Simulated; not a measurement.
# Fe2In4S7Se, r2SCAN: a self-consistent calculation at fixed positions

Program: an electronic-structure code (development build), plane waves with its own PAW datasets. The cell is a crystal's, with a point defect. It was generated, and needn't be a real material.

## Input

Lengths are in Å, energies in eV and positions fractional. Keys for the starting density, mixing and convergence are left out.

```yaml
crystal:
  lattice:
    - [0.081145, 5.462296, 5.400833]
    - [5.468817, 0.064429, 5.417549]
    - [5.44918, 5.459376, 0.084065]
  atoms:
    - { symbol: Fe, position: [0.002511, 0.989189, 0.00069], spin: 4.0 }
    - { symbol: Fe, position: [0.24513, 0.248165, 0.255129], spin: 4.0 }
    - { symbol: In, position: [0.626124, 0.624865, 0.622202], spin: 0.0 }
    - { symbol: In, position: [0.117954, 0.619354, 0.634212], spin: 0.0 }
    - { symbol: In, position: [0.621241, 0.62414, 0.125025], spin: 0.0 }
    - { symbol: In, position: [0.619546, 0.124296, 0.629175], spin: 0.0 }
    - { symbol: S, position: [0.386988, 0.388946, 0.380289], spin: 0.0 }
    - { symbol: S, position: [0.405952, 0.870537, 0.862553], spin: 0.0 }
    - { symbol: S, position: [0.388816, 0.381431, 0.844929], spin: 0.0 }
    - { symbol: Se, position: [0.872267, 0.392242, 0.870845], spin: 0.0 }
    - { symbol: S, position: [0.852601, 0.375094, 0.385491], spin: 0.0 }
    - { symbol: S, position: [0.867411, 0.867072, 0.86367], spin: 0.0 }
    - { symbol: S, position: [0.378385, 0.853235, 0.386303], spin: 0.0 }
    - { symbol: S, position: [0.865736, 0.866018, 0.399288], spin: 0.0 }
kpoints:
  mp_grid: { grid: [3, 3, 3], shift: [0.5, 0.5, 0.0] }
magnetization:
  spin_polarized: true
scf:
  occupations: { method: gaussian, width: 0.1064 }
hamiltonian:
  pseudopotentials: { kind: paw }
  xc: r2scan
total_charge: -1
basis:
  ecutwfc: 500
```

## Result

- Free energy: -43238.5012 eV per cell, -3088.4644 eV per atom (its zero depends on the PAW datasets)
- Energy extrapolated to zero smearing: -43238.4798 eV per cell
- Valence electrons: 143
- k-points at the start of the run: 14
- Spin: collinear
- Total spin moment of the cell: about 7.0 μB

Electrons near each atom are the smooth valence density's integral over a sphere (radii in Å: Fe 1.40, In 1.40, S 1.32, Se 1.40). The spheres may overlap, only waves up to 11 Å⁻¹ are summed, and the values aren't ionic charges. The spin moments are the program's own, from other spheres that don't overlap.

| Atom | Electrons | Spin moment, μB |
|---|---|---|
| Fe 1 | 15.14 | 3.14 |
| Fe 2 | 15.08 | 3.17 |
| In 3 | 11.45 | -0.01 |
| In 4 | 11.49 | 0.00 |
| In 5 | 11.47 | 0.00 |
| In 6 | 11.47 | 0.00 |
| S 7 | 5.42 | 0.02 |
| S 8 | 5.44 | 0.02 |
| S 9 | 5.42 | 0.02 |
| Se 10 | 15.27 | 0.02 |
| S 11 | 5.42 | 0.03 |
| S 12 | 5.42 | 0.02 |
| S 13 | 5.40 | 0.03 |
| S 14 | 5.42 | 0.03 |

Long-wave Fourier components of the smooth valence density, as its integral over the cell times exp(-iG·r), in electrons:

| h k l | d, Å | Re | Im |
|---|---|---|---|
| 1 1 1 | 6.329 | 2.67 | -10.6 |
| 0 1 0 | 6.230 | -10.5 | -2.30 |
| 1 0 0 | 6.204 | 3.63 | 10.0 |
| 0 0 1 | 6.199 | 2.98 | 10.8 |
| 1 0 1 | 5.428 | -0.29 | 9.07 |
| 0 1 1 | 5.418 | -0.65 | -8.14 |
| 1 1 0 | 5.366 | -1.51 | -9.18 |
| 1 1 2 | 3.856 | 34.6 | -1.55 |
| 1 2 1 | 3.848 | 17.0 | 4.25 |
| 2 1 1 | 3.840 | 34.7 | 1.10 |
| 1 -1 0 | 3.813 | 16.8 | -1.89 |
| 0 1 -1 | 3.793 | 16.8 | 2.60 |
| 1 0 -1 | 3.777 | 34.5 | 0.15 |
| 2 1 2 | 3.296 | 29.8 | -16.7 |

This state isn't known to be the ground state.
